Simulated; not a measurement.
# O2Mg4Mn4W4, r2SCAN: a self-consistent calculation at fixed positions

Program: an electronic-structure code (development build), plane waves with its own PAW datasets. The cell is a known structure type with other elements put in, at an estimated volume. It was generated, and needn't be a real material.

## Input

Lengths are in Å, energies in eV and positions fractional. Keys for the starting density, mixing and convergence are left out.

```yaml
crystal:
  lattice:
    - [2.0085252, 3.47886811, 0.0]
    - [-2.0085252, 3.47886811, 0.0]
    - [0.0, 0.0, 16.80838649]
  atoms:
    - { symbol: O, position: [0.3333, 0.3334, 0.75] }
    - { symbol: O, position: [0.6666, 0.6667, 0.25] }
    - { symbol: Mg, position: [0.0, 0.0, 0.0] }
    - { symbol: Mg, position: [0.0, 0.0, 0.5] }
    - { symbol: Mn, position: [0.3333, 0.3334, 0.6499] }
    - { symbol: Mn, position: [0.6666, 0.6667, 0.1499] }
    - { symbol: Mn, position: [0.3333, 0.3334, 0.8501] }
    - { symbol: Mn, position: [0.6667, 0.6667, 0.3501] }
    - { symbol: W, position: [0.3333, 0.3334, 0.3883] }
    - { symbol: W, position: [0.6666, 0.6667, 0.8883] }
    - { symbol: W, position: [0.3333, 0.3334, 0.1117] }
    - { symbol: W, position: [0.6667, 0.6667, 0.6117] }
    - { symbol: Mg, position: [0.0, 0.0, 0.25] }
    - { symbol: Mg, position: [0.0, 0.0, 0.75] }
kpoints:
  mp_grid: { grid: [5, 5, 1], shift: [0.0, 0.0, 0.0] }
magnetization:
  spin_polarized: false
scf:
  occupations: { method: gaussian, width: 0.0105 }
  lower_state_search: "off"
hamiltonian:
  pseudopotentials: { kind: paw }
  xc: r2scan
basis:
  ecutwfc: 500
```

## Result

- Free energy: -66034.3183 eV per cell, -4716.7370 eV per atom (its zero depends on the PAW datasets)
- Energy extrapolated to zero smearing: -66034.3175 eV per cell
- Valence electrons: 168
- k-points at the start of the run: 13
- Spin: not polarised

Electrons near each atom are the smooth valence density's integral over a sphere (radii in Å: O 0.95, Mg 1.40, Mn 1.40, W 1.40). The spheres may overlap, only waves up to 11 Å⁻¹ are summed, and the values aren't ionic charges.

| Atom | Electrons |
|---|---|
| O 1 | 5.94 |
| O 2 | 5.94 |
| Mg 3 | 8.88 |
| Mg 4 | 8.88 |
| Mn 5 | 15.77 |
| Mn 6 | 15.77 |
| Mn 7 | 15.77 |
| Mn 8 | 15.77 |
| W 9 | 12.43 |
| W 10 | 12.44 |
| W 11 | 12.44 |
| W 12 | 12.43 |
| Mg 13 | 8.93 |
| Mg 14 | 8.93 |

Long-wave Fourier components of the smooth valence density, as its integral over the cell times exp(-iG·r), in electrons:

| h k l | d, Å | Re | Im |
|---|---|---|---|
| 0 0 2 | 8.404 | -20.5 | 0.00 |
| 0 0 4 | 4.202 | -35.0 | 0.00 |
| 1 1 0 | 3.479 | -14.3 | 0.01 |
| 1 0 0 | 3.479 | -14.3 | -0.01 |
| 0 1 0 | 3.479 | -14.3 | 0.01 |
| 1 1 1 | 3.407 | -20.8 | 0.00 |
| 1 1 -1 | 3.407 | 20.8 | -0.01 |
| 0 1 1 | 3.407 | 20.8 | -0.01 |
| 0 1 -1 | 3.407 | -20.8 | 0.01 |
| 1 0 1 | 3.407 | 20.8 | 0.00 |
| 1 0 -1 | 3.407 | -20.8 | -0.01 |
| 1 1 2 | 3.214 | 8.63 | 0.00 |
| 1 1 -2 | 3.214 | 8.63 | 0.00 |
| 1 0 2 | 3.214 | 8.63 | 0.00 |

This state isn't known to be the ground state.
